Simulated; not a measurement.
# Ba2Co2Bi2, a composed functional: a self-consistent calculation at fixed positions

Program: an electronic-structure code (development build), plane waves with its own PAW datasets. The cell is a known structure type with other elements put in, at an estimated volume. It was generated, and needn't be a real material.

## Input

Lengths are in Å, energies in eV and positions fractional. Keys for the starting density, mixing and convergence are left out.

```yaml
crystal:
  lattice:
    - [4.774842, 0.0, 0.0]
    - [-2.387421, 4.135137, 0.0]
    - [0.0, 0.0, 8.815918]
  atoms:
    - { symbol: Ba, position: [0.0, 0.0, 0.0] }
    - { symbol: Ba, position: [0.0, 0.0, 0.5] }
    - { symbol: Co, position: [0.3333, 0.6667, 0.25] }
    - { symbol: Co, position: [0.6666, 0.3333, 0.75] }
    - { symbol: Bi, position: [0.3333, 0.6667, 0.75] }
    - { symbol: Bi, position: [0.6666, 0.3333, 0.25] }
kpoints:
  mp_grid: { grid: [4, 4, 2], shift: [0.0, 0.0, 0.0] }
magnetization:
  spin_polarized: false
scf:
  occupations: { method: fermi_dirac }
  lower_state_search: "off"
hamiltonian:
  pseudopotentials: { kind: paw }
  xc:
    exchange: { pbe: { weight: 1.0, kappa: 1.257, mu: 0.1396 } }
    correlation: lyp
basis:
  ecutwfc: 420
```

## Result

- Free energy: -46415.4131 eV per cell, -7735.9022 eV per atom (its zero depends on the PAW datasets)
- Energy extrapolated to zero smearing: -46415.2528 eV per cell
- Valence electrons: 84
- k-points at the start of the run: 14
- Spin: not polarised

Electrons near each atom are the smooth valence density's integral over a sphere (radii in Å: Ba 1.40, Co 1.39, Bi 1.40). The spheres may overlap, only waves up to 11 Å⁻¹ are summed, and the values aren't ionic charges.

| Atom | Electrons |
|---|---|
| Ba 1 | 7.38 |
| Ba 2 | 7.38 |
| Co 3 | 16.32 |
| Co 4 | 16.32 |
| Bi 5 | 13.00 |
| Bi 6 | 13.00 |

Long-wave Fourier components of the smooth valence density, as its integral over the cell times exp(-iG·r), in electrons:

| h k l | d, Å | Re | Im |
|---|---|---|---|
| 0 0 2 | 4.408 | -39.6 | 0.00 |
| 0 1 0 | 4.135 | -14.1 | 0.00 |
| 1 0 0 | 4.135 | -14.1 | -0.01 |
| 1 -1 0 | 4.135 | -14.1 | -0.01 |
| 0 1 1 | 3.744 | 7.24 | 0.00 |
| 0 1 -1 | 3.744 | -7.24 | 0.00 |
| 1 0 1 | 3.744 | -7.24 | 0.00 |
| 1 0 -1 | 3.744 | 7.24 | 0.00 |
| 1 -1 1 | 3.744 | 7.24 | 0.00 |
| 1 -1 -1 | 3.744 | -7.24 | 0.00 |
| 0 1 2 | 3.016 | 27.5 | 0.00 |
| 0 1 -2 | 3.016 | 27.5 | 0.00 |
| 1 0 2 | 3.016 | 27.5 | 0.01 |
| 1 0 -2 | 3.016 | 27.5 | 0.01 |

This state isn't known to be the ground state.
